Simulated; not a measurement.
# Ru4B6, PBE: a self-consistent calculation at fixed positions

Program: an electronic-structure code (development build), plane waves with its own PAW datasets. The cell matches entry 1510952 of the Crystallography Open Database, at 0.987 times its volume per atom.

## Input

Lengths are in Å, energies in eV and positions fractional. Keys for the starting density, mixing and convergence are left out.

```yaml
crystal:
  lattice:
    - [1.44642, 2.505273, 0.0]
    - [-1.44642, 2.505273, 0.0]
    - [0.0, 0.0, 12.758432]
  atoms:
    - { symbol: Ru, position: [0.3333, 0.3334, 0.13985] }
    - { symbol: Ru, position: [0.6666, 0.6667, 0.63985] }
    - { symbol: Ru, position: [0.3333, 0.3334, 0.36015] }
    - { symbol: Ru, position: [0.6667, 0.6667, 0.86015] }
    - { symbol: B, position: [0.3333, 0.3334, 0.9722] }
    - { symbol: B, position: [0.6666, 0.6667, 0.4722] }
    - { symbol: B, position: [0.3333, 0.3334, 0.5278] }
    - { symbol: B, position: [0.6667, 0.6667, 0.0278] }
    - { symbol: B, position: [0.3333, 0.3334, 0.75] }
    - { symbol: B, position: [0.6666, 0.6667, 0.25] }
kpoints:
  mp_grid: { grid: [7, 7, 2], shift: [0.0, 0.0, 0.0] }
magnetization:
  spin_polarized: false
scf:
  occupations: { method: fermi_dirac }
  lower_state_search: "off"
hamiltonian:
  pseudopotentials: { kind: paw }
  xc: pbe
basis:
  ecutwfc: 420
```

## Result

- Free energy: -24453.4660 eV per cell, -2445.3466 eV per atom (its zero depends on the PAW datasets)
- Energy extrapolated to zero smearing: -24453.4209 eV per cell
- Valence electrons: 82
- k-points at the start of the run: 50
- Spin: not polarised

Electrons near each atom are the smooth valence density's integral over a sphere (radii in Å: Ru 1.40, B 1.15). The spheres may overlap, only waves up to 11 Å⁻¹ are summed, and the values aren't ionic charges.

| Atom | Electrons |
|---|---|
| Ru 1 | 15.77 |
| Ru 2 | 15.77 |
| Ru 3 | 15.77 |
| Ru 4 | 15.77 |
| B 5 | 3.44 |
| B 6 | 3.44 |
| B 7 | 3.44 |
| B 8 | 3.44 |
| B 9 | 3.18 |
| B 10 | 3.18 |

Long-wave Fourier components of the smooth valence density, as its integral over the cell times exp(-iG·r), in electrons:

| h k l | d, Å | Re | Im |
|---|---|---|---|
| 0 0 2 | 6.379 | -6.07 | 0.00 |
| 0 0 4 | 3.190 | -30.2 | 0.00 |
| 1 1 0 | 2.505 | -18.9 | 0.00 |
| 0 1 0 | 2.505 | -18.9 | 0.01 |
| 1 0 0 | 2.505 | -18.9 | 0.00 |
| 1 1 1 | 2.458 | 18.5 | 0.00 |
| 1 1 -1 | 2.458 | -18.5 | 0.01 |
| 0 1 1 | 2.458 | -18.5 | 0.01 |
| 0 1 -1 | 2.458 | 18.5 | -0.01 |
| 1 0 1 | 2.458 | -18.5 | 0.00 |
| 1 0 -1 | 2.458 | 18.5 | 0.00 |
| 1 1 2 | 2.332 | 1.88 | 0.00 |
| 1 1 -2 | 2.332 | 1.88 | 0.00 |
| 0 1 2 | 2.332 | 1.88 | 0.00 |

This state isn't known to be the ground state.
